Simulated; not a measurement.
# YSbNi, LDA: a self-consistent calculation at fixed positions

Program: an electronic-structure code (development build), plane waves with its own PAW datasets. The cell matches entry 1523479 of the Crystallography Open Database, at 0.974 times its volume per atom.

## Input

Lengths are in Å, energies in eV and positions fractional. Keys for the starting density, mixing and convergence are left out.

```yaml
crystal:
  lattice:
    - [0.0, 3.128625, 3.128625]
    - [3.128625, 0.0, 3.128625]
    - [3.128625, 3.128625, 0.0]
  atoms:
    - { symbol: "Y", position: [0.5, 0.5, 0.5] }
    - { symbol: Sb, position: [0.0, 0.0, 0.0] }
    - { symbol: Ni, position: [0.25, 0.25, 0.25] }
kpoints:
  mp_grid: { grid: [5, 5, 5], shift: [0.0, 0.0, 0.0] }
magnetization:
  spin_polarized: false
scf:
  occupations: { method: fermi_dirac, width: 0.0133 }
  lower_state_search: "off"
hamiltonian:
  pseudopotentials: { kind: paw }
  xc: lda
basis:
  ecutwfc: 420
```

## Result

- Free energy: -15857.6965 eV per cell, -5285.8988 eV per atom (its zero depends on the PAW datasets)
- Energy extrapolated to zero smearing: -15857.6965 eV per cell
- Valence electrons: 44
- k-points at the start of the run: 10
- Spin: not polarised

Electrons near each atom are the smooth valence density's integral over a sphere (radii in Å: Y 1.40, Sb 1.40, Ni 1.38). The spheres may overlap, only waves up to 11 Å⁻¹ are summed, and the values aren't ionic charges.

| Atom | Electrons |
|---|---|
| Y 1 | 9.09 |
| Sb 2 | 13.33 |
| Ni 3 | 17.90 |

Long-wave Fourier components of the smooth valence density, as its integral over the cell times exp(-iG·r), in electrons:

| h k l | d, Å | Re | Im |
|---|---|---|---|
| 0 0 1 | 3.613 | 3.84 | -14.8 |
| 0 1 0 | 3.613 | 3.84 | -14.8 |
| 1 0 0 | 3.613 | 3.84 | -14.8 |
| 1 1 1 | 3.613 | 3.84 | 14.8 |
| 0 1 1 | 3.129 | 0.80 | 0.00 |
| 1 0 1 | 3.129 | 0.80 | 0.00 |
| 1 1 0 | 3.129 | 0.80 | 0.00 |
| 0 1 -1 | 2.212 | 21.3 | 0.00 |
| 1 0 -1 | 2.212 | 21.3 | 0.00 |
| 1 1 2 | 2.212 | 21.3 | 0.00 |
| 1 2 1 | 2.212 | 21.3 | 0.00 |
| 1 -1 0 | 2.212 | 21.3 | 0.00 |
| 2 1 1 | 2.212 | 21.3 | 0.00 |
| 0 1 2 | 1.887 | 2.90 | 9.88 |

This state isn't known to be the ground state.
